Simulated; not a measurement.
# Fe2F6Rb2, PBE +U: a self-consistent calculation at fixed positions

Program: an electronic-structure code (development build), plane waves with its own PAW datasets. The cell is a known structure type with other elements put in, at an estimated volume. It was generated, and needn't be a real material.

## Input

Lengths are in Å, energies in eV and positions fractional. Keys for the starting density, mixing and convergence are left out.

```yaml
crystal:
  lattice:
    - [4.2922086, 0.0, 0.0]
    - [0.0, 4.2922086, 0.0]
    - [0.0, 0.0, 8.58441721]
  atoms:
    - { symbol: Fe, position: [0.0, 0.0, 0.0], spin: 4.0 }
    - { symbol: Fe, position: [0.0, 0.0, 0.5], spin: -4.0 }
    - { symbol: F, position: [0.5, 0.0, 0.0] }
    - { symbol: F, position: [0.5, 0.0, 0.5] }
    - { symbol: F, position: [0.0, 0.5, 0.0] }
    - { symbol: F, position: [0.0, 0.5, 0.5] }
    - { symbol: F, position: [0.0, 0.0, 0.25] }
    - { symbol: F, position: [0.0, 0.0, 0.75] }
    - { symbol: Rb, position: [0.5, 0.5, 0.25] }
    - { symbol: Rb, position: [0.5, 0.5, 0.75] }
kpoints:
  mp_grid: { grid: [4, 4, 2], shift: [0.5, 0.5, 0.5] }
magnetization:
  spin_polarized: true
scf:
  occupations: { method: gaussian, width: 0.0121 }
hamiltonian:
  pseudopotentials: { kind: paw }
  xc: pbe
  hubbard:
    projectors: all-electron-ortho-atomic
    sites: [{ species: Fe, l: d, u_eff: 3.99 }]
basis:
  ecutwfc: 420
```

## Result

- Free energy: -20350.8803 eV per cell, -2035.0880 eV per atom (its zero depends on the PAW datasets)
- Energy extrapolated to zero smearing: -20350.8803 eV per cell
- Valence electrons: 92
- k-points at the start of the run: 16 (the crystal's symmetry wasn't imposed)
- Spin: collinear
- Total spin moment of the cell: about 0.0 μB

Electrons near each atom are the smooth valence density's integral over a sphere (radii in Å: Fe 1.40, F 0.96, Rb 1.40). The spheres may overlap, only waves up to 11 Å⁻¹ are summed, and the values aren't ionic charges. The spin moments are the program's own, from other spheres that don't overlap.

| Atom | Electrons | Spin moment, μB |
|---|---|---|
| Fe 1 | 15.04 | 3.52 |
| Fe 2 | 15.04 | -3.52 |
| F 3 | 6.70 | 0.05 |
| F 4 | 6.70 | -0.05 |
| F 5 | 6.70 | 0.05 |
| F 6 | 6.70 | -0.05 |
| F 7 | 6.70 | 0.00 |
| F 8 | 6.70 | 0.00 |
| Rb 9 | 7.49 | 0.00 |
| Rb 10 | 7.49 | 0.00 |

Long-wave Fourier components of the smooth valence density, as its integral over the cell times exp(-iG·r), in electrons:

| h k l | d, Å | Re | Im |
|---|---|---|---|
| 0 0 2 | 4.292 | 26.8 | 0.00 |
| 0 1 0 | 4.292 | 26.9 | 0.00 |
| 1 0 0 | 4.292 | 26.9 | 0.00 |
| 0 1 2 | 3.035 | 20.0 | 0.00 |
| 0 1 -2 | 3.035 | 20.0 | 0.00 |
| 1 0 2 | 3.035 | 20.0 | 0.00 |
| 1 0 -2 | 3.035 | 20.0 | 0.00 |
| 1 1 0 | 3.035 | 20.0 | 0.00 |
| 1 -1 0 | 3.035 | 20.0 | 0.00 |
| 1 1 1 | 2.861 | 0.17 | 0.00 |
| 1 1 -1 | 2.861 | 0.17 | 0.00 |
| 1 -1 1 | 2.861 | -0.17 | 0.00 |
| 1 -1 -1 | 2.861 | -0.17 | 0.00 |
| 1 1 2 | 2.478 | -15.3 | 0.00 |

This state isn't known to be the ground state.
